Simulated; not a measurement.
# P4Ti8, a composed functional: a self-consistent calculation at fixed positions

Program: an electronic-structure code (development build), plane waves with its own PAW datasets. The cell is a known structure type with other elements put in, then strained and with its atoms displaced. It was generated, and needn't be a real material.

## Input

Lengths are in Å, energies in eV and positions fractional. Keys for the starting density, mixing and convergence are left out.

```yaml
crystal:
  lattice:
    - [9.819086, 0.007577, 0.277975]
    - [0.004181, 5.615098, 0.019429]
    - [0.081371, 0.010307, 2.829051]
  atoms:
    - { symbol: P, position: [0.104626, 0.388687, 0.245139] }
    - { symbol: P, position: [0.891363, 0.59509, 0.748496] }
    - { symbol: P, position: [0.610012, 0.109943, 0.763296] }
    - { symbol: P, position: [0.391536, 0.886018, 0.253327] }
    - { symbol: Ti, position: [0.065155, 0.82739, 0.272149] }
    - { symbol: Ti, position: [0.936454, 0.178327, 0.746224] }
    - { symbol: Ti, position: [0.566704, 0.675661, 0.732019] }
    - { symbol: Ti, position: [0.437585, 0.326384, 0.238101] }
    - { symbol: Ti, position: [0.71645, 0.357855, 0.244116] }
    - { symbol: Ti, position: [0.28294, 0.644847, 0.756202] }
    - { symbol: Ti, position: [0.215066, 0.151395, 0.752764] }
    - { symbol: Ti, position: [0.784152, 0.858495, 0.239738] }
kpoints:
  mp_grid: { grid: [2, 3, 6], shift: [0.0, 0.5, 0.5] }
magnetization:
  spin_polarized: false
scf:
  occupations: { method: gaussian, width: 0.0395 }
  lower_state_search: "off"
hamiltonian:
  pseudopotentials: { kind: paw }
  xc: { exchange: r2scan, correlation: pbe }
basis:
  ecutwfc: 500
```

## Result

- Free energy: -23071.5228 eV per cell, -1922.6269 eV per atom (its zero depends on the PAW datasets)
- Energy extrapolated to zero smearing: -23071.5182 eV per cell
- Valence electrons: 116
- k-points at the start of the run: 18
- Spin: not polarised

Electrons near each atom are the smooth valence density's integral over a sphere (radii in Å: P 1.39, Ti 1.40). The spheres may overlap, only waves up to 11 Å⁻¹ are summed, and the values aren't ionic charges.

| Atom | Electrons |
|---|---|
| P 1 | 5.38 |
| P 2 | 5.27 |
| P 3 | 5.32 |
| P 4 | 5.30 |
| Ti 5 | 11.33 |
| Ti 6 | 11.47 |
| Ti 7 | 11.38 |
| Ti 8 | 11.35 |
| Ti 9 | 11.71 |
| Ti 10 | 11.68 |
| Ti 11 | 11.68 |
| Ti 12 | 11.58 |

Long-wave Fourier components of the smooth valence density, as its integral over the cell times exp(-iG·r), in electrons:

| h k l | d, Å | Re | Im |
|---|---|---|---|
| 1 0 0 | 9.807 | 0.29 | 0.30 |
| 0 1 0 | 5.615 | -0.66 | -0.64 |
| 2 0 0 | 4.904 | -5.75 | -0.63 |
| 1 1 0 | 4.875 | 13.1 | -0.61 |
| 1 -1 0 | 4.870 | 12.9 | 0.59 |
| 2 1 0 | 3.696 | 4.54 | -0.60 |
| 2 -1 0 | 3.691 | -4.33 | 0.21 |
| 3 0 0 | 3.269 | -0.04 | 0.00 |
| 3 1 0 | 2.827 | -3.52 | -0.11 |
| 0 0 1 | 2.826 | -0.12 | 0.09 |
| 3 -1 0 | 2.824 | -3.66 | -1.00 |
| 0 2 0 | 2.808 | -22.2 | 0.82 |
| 1 0 1 | 2.757 | 11.7 | 0.43 |
| 1 2 0 | 2.700 | -13.2 | 1.14 |

This state isn't known to be the ground state.
